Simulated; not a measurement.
# Lu2Br4, a composed functional: a self-consistent calculation at fixed positions

Program: an electronic-structure code (development build), plane waves with its own PAW datasets. The cell is a known structure type with other elements put in, then strained and with its atoms displaced. It was generated, and needn't be a real material.

## Input

Lengths are in Å, energies in eV and positions fractional. Keys for the starting density, mixing and convergence are left out.

```yaml
crystal:
  lattice:
    - [6.398352, 0.078174, 0.11584]
    - [0.080555, 6.53192, -0.084745]
    - [0.077969, -0.055355, 4.406693]
  atoms:
    - { symbol: Lu, position: [0.987468, 0.994468, 0.007884] }
    - { symbol: Lu, position: [0.548626, 0.505561, 0.492842] }
    - { symbol: Br, position: [0.263049, 0.319031, 0.060628] }
    - { symbol: Br, position: [0.723373, 0.645336, 0.01585] }
    - { symbol: Br, position: [0.750938, 0.154941, 0.522578] }
    - { symbol: Br, position: [0.214105, 0.815684, 0.470052] }
kpoints:
  mp_grid: { grid: [2, 2, 3], shift: [0, 0, 0] }
magnetization:
  spin_polarized: false
scf:
  occupations: { method: fermi_dirac, width: 0.111 }
hamiltonian:
  pseudopotentials: { kind: paw }
  xc: { exchange: pbe, correlation: pbe, exx: { coeff: 0.092 } }
basis:
  ecutwfc: 420
```

## Result

The hybrid ran on the mesh above. Its free energy and density were then corrected to a 3×3×4 mesh, by adding the change that a PBE run showed between the two meshes.

- Free energy: -40605.2474 eV per cell, -6767.5412 eV per atom (its zero depends on the PAW datasets)
- Valence electrons: 78
- k-points at the start of the run: 8
- Spin: not polarised

Electrons near each atom are the smooth valence density's integral over a sphere (radii in Å: Lu 1.40, Br 1.40). The spheres may overlap, only waves up to 11 Å⁻¹ are summed, and the values aren't ionic charges.

| Atom | Electrons |
|---|---|
| Lu 1 | 22.81 |
| Lu 2 | 22.94 |
| Br 3 | 6.11 |
| Br 4 | 6.24 |
| Br 5 | 6.20 |
| Br 6 | 6.14 |

Long-wave Fourier components of the smooth valence density, as its integral over the cell times exp(-iG·r), in electrons:

| h k l | d, Å | Re | Im |
|---|---|---|---|
| 0 1 0 | 6.529 | -0.41 | 1.37 |
| 1 0 0 | 6.394 | 0.85 | 8.53 |
| 1 1 0 | 4.627 | 41.2 | -3.94 |
| 1 -1 0 | 4.511 | 41.1 | -5.36 |
| 0 0 1 | 4.403 | -0.25 | -4.39 |
| 0 1 -1 | 3.696 | 30.3 | -1.37 |
| 1 0 1 | 3.690 | 33.2 | -4.26 |
| 0 1 1 | 3.607 | 30.4 | 0.21 |
| 1 0 -1 | 3.567 | 36.7 | -4.02 |
| 0 2 0 | 3.264 | 29.4 | -1.32 |
| 1 -1 1 | 3.222 | 10.8 | 2.20 |
| 1 1 1 | 3.202 | -9.70 | 5.31 |
| 2 0 0 | 3.197 | 19.8 | -9.39 |
| 1 1 -1 | 3.178 | -9.19 | 6.53 |

This state isn't known to be the ground state.
